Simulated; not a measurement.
# RbZn4As3, a composed functional: a self-consistent calculation at fixed positions

Program: an electronic-structure code (development build), plane waves with its own PAW datasets. The cell is strained, with displaced atoms. It was generated, and needn't be a real material.

## Input

Lengths are in Å, energies in eV and positions fractional. Keys for the starting density, mixing and convergence are left out.

```yaml
crystal:
  lattice:
    - [4.11821, -0.001154, -0.081042]
    - [-0.001154, 4.088446, 0.049929]
    - [-0.201176, 0.123943, 9.862775]
  atoms:
    - { symbol: Rb, position: [0.999744, 0.000773, 0.48933] }
    - { symbol: Zn, position: [0.980555, 0.521753, 0.17121] }
    - { symbol: Zn, position: [0.501485, 0.015946, 0.166703] }
    - { symbol: Zn, position: [0.004945, 0.504212, 0.844749] }
    - { symbol: Zn, position: [0.525858, 0.980385, 0.818985] }
    - { symbol: As, position: [0.517688, 0.50409, 0.263033] }
    - { symbol: As, position: [0.500562, 0.480539, 0.691548] }
    - { symbol: As, position: [0.999529, 0.997179, 0.008127] }
kpoints:
  mp_grid: { grid: [5, 5, 2], shift: [0.0, 0.0, 0.5] }
magnetization:
  spin_polarized: false
scf:
  occupations: { method: cold, width: 0.0451 }
  lower_state_search: "off"
hamiltonian:
  pseudopotentials: { kind: paw }
  xc: { exchange: r2scan, correlation: pbe }
basis:
  ecutwfc: 500
```

## Result

- Free energy: -31172.1120 eV per cell, -3896.5140 eV per atom (its zero depends on the PAW datasets)
- Energy extrapolated to zero smearing: -31172.1120 eV per cell
- Valence electrons: 102
- k-points at the start of the run: 25
- Spin: not polarised

Electrons near each atom are the smooth valence density's integral over a sphere (radii in Å: Rb 1.40, Zn 1.40, As 1.40). The spheres may overlap, only waves up to 11 Å⁻¹ are summed, and the values aren't ionic charges.

| Atom | Electrons |
|---|---|
| Rb 1 | 7.48 |
| Zn 2 | 11.64 |
| Zn 3 | 11.60 |
| Zn 4 | 11.24 |
| Zn 5 | 11.29 |
| As 6 | 14.68 |
| As 7 | 14.27 |
| As 8 | 14.37 |

Long-wave Fourier components of the smooth valence density, as its integral over the cell times exp(-iG·r), in electrons:

| h k l | d, Å | Re | Im |
|---|---|---|---|
| 0 0 1 | 9.855 | 22.3 | -2.29 |
| 0 0 2 | 4.927 | -24.2 | -7.05 |
| 1 0 0 | 4.116 | -6.37 | 3.99 |
| 0 1 0 | 4.088 | -6.43 | 0.82 |
| 1 0 -1 | 3.853 | 11.3 | 1.91 |
| 0 1 1 | 3.809 | 11.0 | 2.15 |
| 1 0 1 | 3.745 | 13.6 | 0.04 |
| 0 1 -1 | 3.743 | 9.56 | 0.81 |
| 0 0 3 | 3.285 | -16.5 | 3.22 |
| 1 0 -2 | 3.223 | 35.3 | -9.36 |
| 0 1 2 | 3.185 | 29.5 | 2.85 |
| 0 1 -2 | 3.108 | 32.2 | -3.06 |
| 1 0 2 | 3.098 | 34.3 | 4.02 |
| 1 1 0 | 2.901 | 0.58 | 1.84 |

This state isn't known to be the ground state.
